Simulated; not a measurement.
# B2Os3Lu, a composed functional: a self-consistent calculation at fixed positions

Program: an electronic-structure code (development build), plane waves with its own PAW datasets. The cell is strained, with displaced atoms. It was generated, and needn't be a real material.

## Input

Lengths are in Å, energies in eV and positions fractional. Keys for the starting density, mixing and convergence are left out.

```yaml
crystal:
  lattice:
    - [5.508064, -0.039249, -0.009843]
    - [-2.788023, 4.747392, 0.037054]
    - [-0.005529, 0.020841, 3.062289]
  atoms:
    - { symbol: B, position: [0.301549, 0.655835, 0.924173] }
    - { symbol: B, position: [0.680388, 0.360155, 0.972992] }
    - { symbol: Os, position: [0.448454, 0.00251, 0.484493], spin: 2.0 }
    - { symbol: Os, position: [0.480095, 0.450384, 0.490931], spin: 2.0 }
    - { symbol: Os, position: [0.016766, 0.495612, 0.501051], spin: 2.0 }
    - { symbol: Lu, position: [0.996203, 0.00678, 0.006794] }
kpoints:
  mp_grid: { grid: [2, 2, 4], shift: [0, 0, 0] }
magnetization:
  spin_polarized: true
scf:
  occupations: { method: fermi_dirac, width: 0.0559 }
hamiltonian:
  pseudopotentials: { kind: paw }
  xc:
    exchange: hjs_pbesol
    correlation: pbesol
    exx: { coeff: 0.251, omega: 0.205 }
basis:
  ecutwfc: 420
```

## Result

The hybrid ran on the mesh above. Its free energy and density were then corrected to a 4×4×6 mesh, by adding the change that a PBEsol run showed between the two meshes.

- Free energy: -48811.7380 eV per cell, -8135.2897 eV per atom (its zero depends on the PAW datasets)
- Valence electrons: 79
- k-points at the start of the run: 12
- Spin: collinear
- Total spin moment of the cell: about -0.2 μB

Electrons near each atom are the smooth valence density's integral over a sphere (radii in Å: B 1.15, Os 1.40, Lu 1.40). The spheres may overlap, only waves up to 11 Å⁻¹ are summed, and the values aren't ionic charges. The spin moments are the program's own, from other spheres that don't overlap.

| Atom | Electrons | Spin moment, μB |
|---|---|---|
| B 1 | 3.49 | 0.00 |
| B 2 | 3.36 | 0.00 |
| Os 3 | 15.31 | -0.04 |
| Os 4 | 15.38 | -0.06 |
| Os 5 | 15.50 | 0.00 |
| Lu 6 | 22.97 | -0.03 |

Long-wave Fourier components of the smooth valence density, as its integral over the cell times exp(-iG·r), in electrons:

| h k l | d, Å | Re | Im |
|---|---|---|---|
| 1 -1 0 | 4.789 | 6.70 | -3.74 |
| 1 0 0 | 4.730 | 7.49 | -6.53 |
| 0 1 0 | 4.727 | 6.40 | -5.18 |
| 0 0 1 | 3.062 | -7.73 | -1.13 |
| 2 -1 0 | 2.754 | 8.58 | 9.50 |
| 1 -2 0 | 2.752 | 11.5 | 1.99 |
| 1 1 0 | 2.719 | 9.70 | 1.31 |
| 1 -1 -1 | 2.591 | 22.4 | 4.69 |
| 0 1 1 | 2.586 | 21.2 | 0.50 |
| 1 0 1 | 2.575 | 22.0 | 4.90 |
| 1 -1 1 | 2.568 | 21.1 | 2.87 |
| 1 0 -1 | 2.566 | 21.8 | 4.32 |
| 0 1 -1 | 2.554 | 21.9 | 3.45 |
| 2 -2 0 | 2.394 | 32.0 | 1.63 |

This state isn't known to be the ground state.
